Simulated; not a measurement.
# Rh2Li2O4, LDA with spin-orbit coupling: a self-consistent calculation at fixed positions

Program: an electronic-structure code (development build), plane waves with its own PAW datasets. The cell is strained, with displaced atoms. It was generated, and needn't be a real material.

## Input

Lengths are in Å, energies in eV and positions fractional. Keys for the starting density, mixing and convergence are left out.

```yaml
crystal:
  lattice:
    - [4.47483, 2.573389, 0.00159]
    - [-1.471246, 2.538118, 0.027273]
    - [1.471342, 0.8958, 4.669867]
  atoms:
    - { symbol: Rh, position: [0.977397, 0.853987, 0.970202] }
    - { symbol: Rh, position: [0.515416, 0.476532, 0.932856] }
    - { symbol: Li, position: [0.962915, 0.452385, 0.52612] }
    - { symbol: Li, position: [0.468639, 0.920294, 0.501583] }
    - { symbol: O, position: [0.2424, 0.47909, 0.759578] }
    - { symbol: O, position: [0.705139, 0.946334, 0.738381] }
    - { symbol: O, position: [0.21523, 0.032693, 0.236078] }
    - { symbol: O, position: [0.748095, 0.407632, 0.284804] }
kpoints:
  mp_grid: { grid: [4, 6, 4], shift: [0.5, 0.0, 0.5] }
magnetization:
  noncollinear: true
  spin_orbit: true
scf:
  occupations: { method: cold, width: 0.1159 }
hamiltonian:
  pseudopotentials: { kind: paw_fr }
  xc: lda
basis:
  ecutwfc: 420
```

## Result

- Free energy: -15181.7190 eV per cell, -1897.7149 eV per atom (its zero depends on the PAW datasets)
- Energy extrapolated to zero smearing: -15181.7217 eV per cell
- Valence electrons: 64
- k-points at the start of the run: 48
- Spin: spinor wavefunctions, with every site's spin moment under 0.01 μB

Electrons near each atom are the smooth valence density's integral over a sphere (radii in Å: Rh 1.40, Li 1.40, O 0.95). The spheres may overlap, only waves up to 11 Å⁻¹ are summed, and the values aren't ionic charges.

| Atom | Electrons |
|---|---|
| Rh 1 | 16.80 |
| Rh 2 | 17.27 |
| Li 3 | 3.95 |
| Li 4 | 3.84 |
| O 5 | 5.82 |
| O 6 | 5.87 |
| O 7 | 5.55 |
| O 8 | 5.59 |

Long-wave Fourier components of the smooth valence density, as the integral over the cell of the density times exp(-iG·r), in electrons:

| h k l | d, Å | Re | Im |
|---|---|---|---|
| 1 0 0 | 4.843 | -0.19 | 3.34 |
| 0 0 1 | 4.669 | 20.4 | 8.48 |
| 1 0 1 | 4.157 | 0.42 | -4.14 |
| 0 1 0 | 2.933 | -3.81 | 4.62 |
| 1 0 -1 | 2.897 | 1.54 | 4.28 |
| 2 0 1 | 2.539 | 15.0 | 5.20 |
| 1 -1 0 | 2.520 | 11.9 | -6.93 |
| 0 1 1 | 2.505 | -6.47 | 2.00 |
| 1 1 0 | 2.498 | 9.87 | 6.08 |
| 0 1 -1 | 2.463 | 2.24 | 9.19 |
| 1 0 2 | 2.463 | 0.04 | -1.61 |
| 2 0 0 | 2.421 | 5.85 | -1.86 |
| 1 1 1 | 2.406 | -0.52 | 9.15 |
| 1 -1 1 | 2.387 | 5.55 | -2.81 |

This state isn't known to be the ground state.
